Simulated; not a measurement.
# Ru4Al3Sc, PBE: a self-consistent calculation at fixed positions

Program: an electronic-structure code (development build), plane waves with its own PAW datasets. The cell is a stack of two films. It was generated, and needn't be a real material.

## Input

Lengths are in Å, energies in eV and positions fractional. Keys for the starting density, mixing and convergence are left out.

```yaml
crystal:
  lattice:
    - [3.139424, -0.06252, -0.021192]
    - [-0.06252, 3.069888, -0.160454]
    - [-0.087514, -0.662599, 13.460519]
  atoms:
    - { symbol: Ru, position: [0.86474, 0.24898, 0.065532] }
    - { symbol: Ru, position: [0.834657, 0.224632, 0.277469] }
    - { symbol: Ru, position: [0.81574, 0.189562, 0.485844] }
    - { symbol: Al, position: [0.404165, 0.723198, 0.171783] }
    - { symbol: Al, position: [0.330587, 0.733163, 0.384299] }
    - { symbol: Al, position: [0.344056, 0.658006, 0.598222] }
    - { symbol: Sc, position: [0.921571, 0.402344, 0.885167] }
    - { symbol: Ru, position: [0.448443, 0.936917, 0.761618] }
kpoints:
  mp_grid: { grid: [6, 6, 2], shift: [0.0, 0.5, 0.5] }
magnetization:
  spin_polarized: false
scf:
  occupations: { method: fermi_dirac }
  lower_state_search: "off"
hamiltonian:
  pseudopotentials: { kind: paw }
  xc: pbe
basis:
  ecutwfc: 420
```

## Result

- Free energy: -27263.8396 eV per cell, -3407.9799 eV per atom (its zero depends on the PAW datasets)
- Energy extrapolated to zero smearing: -27263.7192 eV per cell
- Valence electrons: 84
- k-points at the start of the run: 36
- Spin: not polarised

Electrons near each atom are the smooth valence density's integral over a sphere (radii in Å: Ru 1.40, Al 1.40, Sc 1.40). The spheres may overlap, only waves up to 11 Å⁻¹ are summed, and the values aren't ionic charges.

| Atom | Electrons |
|---|---|
| Ru 1 | 15.12 |
| Ru 2 | 15.37 |
| Ru 3 | 15.35 |
| Al 4 | 2.65 |
| Al 5 | 2.69 |
| Al 6 | 2.39 |
| Sc 7 | 9.81 |
| Ru 8 | 15.15 |

Long-wave Fourier components of the smooth valence density, as its integral over the cell times exp(-iG·r), in electrons:

| h k l | d, Å | Re | Im |
|---|---|---|---|
| 0 0 1 | 13.406 | 2.17 | -3.10 |
| 0 0 2 | 6.703 | -2.87 | 6.77 |
| 0 0 3 | 4.469 | -9.40 | -9.52 |
| 0 0 4 | 3.352 | 19.2 | -14.6 |
| 1 0 0 | 3.137 | 10.8 | 24.0 |
| 1 0 -1 | 3.066 | -7.96 | 11.9 |
| 0 1 0 | 3.056 | 8.63 | -27.0 |
| 0 1 -1 | 3.048 | 8.15 | -4.90 |
| 1 0 1 | 3.044 | 17.8 | -14.0 |
| 0 1 1 | 2.916 | -21.2 | 2.38 |
| 0 1 -2 | 2.894 | -8.22 | -7.97 |
| 1 0 -2 | 2.859 | 14.4 | 6.64 |
| 1 0 2 | 2.824 | 11.0 | 10.7 |
| 0 0 5 | 2.681 | -19.7 | -11.2 |

This state isn't known to be the ground state.
